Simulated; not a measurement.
# BaY2NiO4, BLYP: a self-consistent calculation at fixed positions

Program: an electronic-structure code (development build), plane waves with its own PAW datasets. The cell is a crystal's, with a point defect. It was generated, and needn't be a real material.

## Input

Lengths are in Å, energies in eV and positions fractional. Keys for the starting density, mixing and convergence are left out.

```yaml
crystal:
  lattice:
    - [0.013875, 5.872043, 0.110406]
    - [3.852578, 0.009058, -0.056098]
    - [2.017673, 2.832052, -5.655021]
  atoms:
    - { symbol: Ba, position: [0.486844, 0.989364, 0.989156] }
    - { symbol: "Y", position: [0.186984, 0.171028, 0.618684] }
    - { symbol: "Y", position: [0.801152, 0.785368, 0.414793] }
    - { symbol: Ni, position: [0.993111, 0.505807, 0.990335] }
    - { symbol: O, position: [0.38567, 0.631396, 0.704011] }
    - { symbol: O, position: [0.904334, 0.638239, 0.694034] }
    - { symbol: O, position: [0.61337, 0.337556, 0.302704] }
    - { symbol: O, position: [0.981798, 0.00208, 0.005662] }
kpoints:
  mp_grid: { grid: [4, 5, 3], shift: [0.0, 0.5, 0.5] }
magnetization:
  spin_polarized: false
scf:
  occupations: { method: fermi_dirac, width: 0.0214 }
  lower_state_search: "off"
hamiltonian:
  pseudopotentials: { kind: paw }
  xc: blyp
basis:
  ecutwfc: 420
```

## Result

- Free energy: -21825.8439 eV per cell, -2728.2305 eV per atom (its zero depends on the PAW datasets)
- Energy extrapolated to zero smearing: -21825.8398 eV per cell
- Valence electrons: 74
- k-points at the start of the run: 31
- Spin: not polarised

Electrons near each atom are the smooth valence density's integral over a sphere (radii in Å: Ba 1.40, Y 1.40, Ni 1.38, O 0.95). The spheres may overlap, only waves up to 11 Å⁻¹ are summed, and the values aren't ionic charges.

| Atom | Electrons |
|---|---|
| Ba 1 | 7.37 |
| Y 2 | 8.96 |
| Y 3 | 9.05 |
| Ni 4 | 17.93 |
| O 5 | 5.66 |
| O 6 | 5.71 |
| O 7 | 5.60 |
| O 8 | 5.77 |

Long-wave Fourier components of the smooth valence density, as its integral over the cell times exp(-iG·r), in electrons:

| h k l | d, Å | Re | Im |
|---|---|---|---|
| 0 0 1 | 5.677 | 10.1 | 8.00 |
| 1 0 0 | 5.296 | 17.1 | 4.12 |
| 1 0 1 | 5.135 | 24.6 | 3.76 |
| 0 1 1 | 3.680 | -9.92 | -4.66 |
| 0 1 0 | 3.615 | -10.0 | 4.60 |
| 1 0 -1 | 3.237 | 2.73 | -5.63 |
| 1 1 1 | 3.228 | -2.23 | -5.38 |
| 1 -1 0 | 3.212 | -2.88 | -6.28 |
| 1 0 2 | 3.127 | 6.89 | -1.43 |
| 2 0 1 | 2.934 | 17.6 | 3.37 |
| 1 -1 -1 | 2.852 | -15.6 | 1.87 |
| 0 0 2 | 2.839 | 12.8 | -1.44 |
| 1 1 2 | 2.811 | -23.9 | -0.65 |
| 1 1 0 | 2.801 | -14.9 | 0.63 |

This state isn't known to be the ground state.
